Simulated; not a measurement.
# Cu2Br4, PBE +U with spin-orbit coupling: a self-consistent calculation at fixed positions

Program: an electronic-structure code (development build), plane waves with its own PAW datasets. The cell matches entry 8101226 of the Crystallography Open Database, at 1.038 times its volume per atom.

## Input

Lengths are in Å, energies in eV and positions fractional. Keys for the starting density, mixing and convergence are left out.

```yaml
crystal:
  lattice:
    - [3.649682, 1.758728, 0.0]
    - [-3.649682, 5.276184, 0.0]
    - [-0.124207, -1.758728, -6.203447]
  atoms:
    - { symbol: Cu, position: [0.0, 0.0, 0.0], spin: 1, spin_axis: [-0.01926, -0.27271, -0.9619] }
    - { symbol: Cu, position: [0.5, 0.5, 0.0], spin: 1, spin_axis: [-0.01926, -0.27271, -0.9619] }
    - { symbol: Br, position: [0.354375, 0.135585, 0.76113] }
    - { symbol: Br, position: [0.854375, 0.635585, 0.76113] }
    - { symbol: Br, position: [0.145625, 0.364415, 0.23887] }
    - { symbol: Br, position: [0.645625, 0.864415, 0.23887] }
kpoints:
  mp_grid: { grid: [5, 3, 3], shift: [0.5, 0.0, 0.5] }
magnetization:
  noncollinear: true
  spin_orbit: true
scf:
  occupations: { method: fermi_dirac, width: 0.0737 }
hamiltonian:
  pseudopotentials: { kind: paw_fr }
  xc: pbe
  hubbard:
    sites: [{ species: Cu, l: d, u_eff: 1.46 }]
    projectors: all-electron-ortho-atomic
basis:
  ecutwfc: 420
```

## Result

- Free energy: -24386.6319 eV per cell, -4064.4386 eV per atom (its zero depends on the PAW datasets)
- Energy extrapolated to zero smearing: -24386.6017 eV per cell
- Valence electrons: 66
- k-points at the start of the run: 23
- Spin: spinor wavefunctions
- Total spin moment of the cell: about (0.2, -1.4, 0.1) μB

Electrons near each atom are the smooth valence density's integral over a sphere (radii in Å: Cu 1.40, Br 1.40). The spheres may overlap, only waves up to 11 Å⁻¹ are summed, and the values aren't ionic charges. The spin moments are the program's own, under a smooth weight round each atom that overlaps its neighbours', so an atom can show some of a neighbour's spin and they needn't add up to the total.

| Atom | Electrons | Spin moment (x, y, z), μB |
|---|---|---|
| Cu 1 | 18.39 | 0.04, -0.32, 0.01 |
| Cu 2 | 18.39 | 0.04, -0.32, 0.01 |
| Br 3 | 6.07 | 0.01, -0.13, 0.01 |
| Br 4 | 6.07 | 0.01, -0.13, 0.01 |
| Br 5 | 6.07 | 0.01, -0.13, 0.01 |
| Br 6 | 6.07 | 0.01, -0.13, 0.01 |

Eigenvalues of the Hubbard occupation matrices (spin and orbital together):

- Cu 1 3d: 0.68 0.96 0.99 0.99 1.00 1.00 1.00 1.00 1.00 1.00
- Cu 2 3d: 0.68 0.96 0.99 0.99 1.00 1.00 1.00 1.00 1.00 1.00

Long-wave Fourier components of the smooth valence density, as its integral over the cell times exp(-iG·r), in electrons:

| h k l | d, Å | Re | Im |
|---|---|---|---|
| 0 0 1 | 6.203 | 36.8 | 0.00 |
| 1 -1 0 | 3.649 | 34.2 | 0.00 |
| 1 -1 -1 | 3.173 | 17.7 | 0.00 |
| 1 -1 1 | 3.118 | 41.2 | 0.00 |
| 0 0 2 | 3.102 | 17.6 | 0.00 |
| 1 1 -1 | 3.076 | 27.7 | 0.00 |
| 0 2 0 | 3.076 | 27.7 | 0.00 |
| 1 1 0 | 3.064 | 17.5 | 0.00 |
| 0 2 -1 | 3.064 | 17.5 | 0.00 |
| 1 1 -2 | 2.526 | 34.2 | 0.00 |
| 0 2 1 | 2.526 | 34.2 | 0.00 |
| 0 2 -2 | 2.505 | 26.4 | 0.00 |
| 1 1 1 | 2.505 | 26.4 | 0.00 |
| 1 -1 -2 | 2.387 | 23.4 | 0.00 |

This state isn't known to be the ground state.
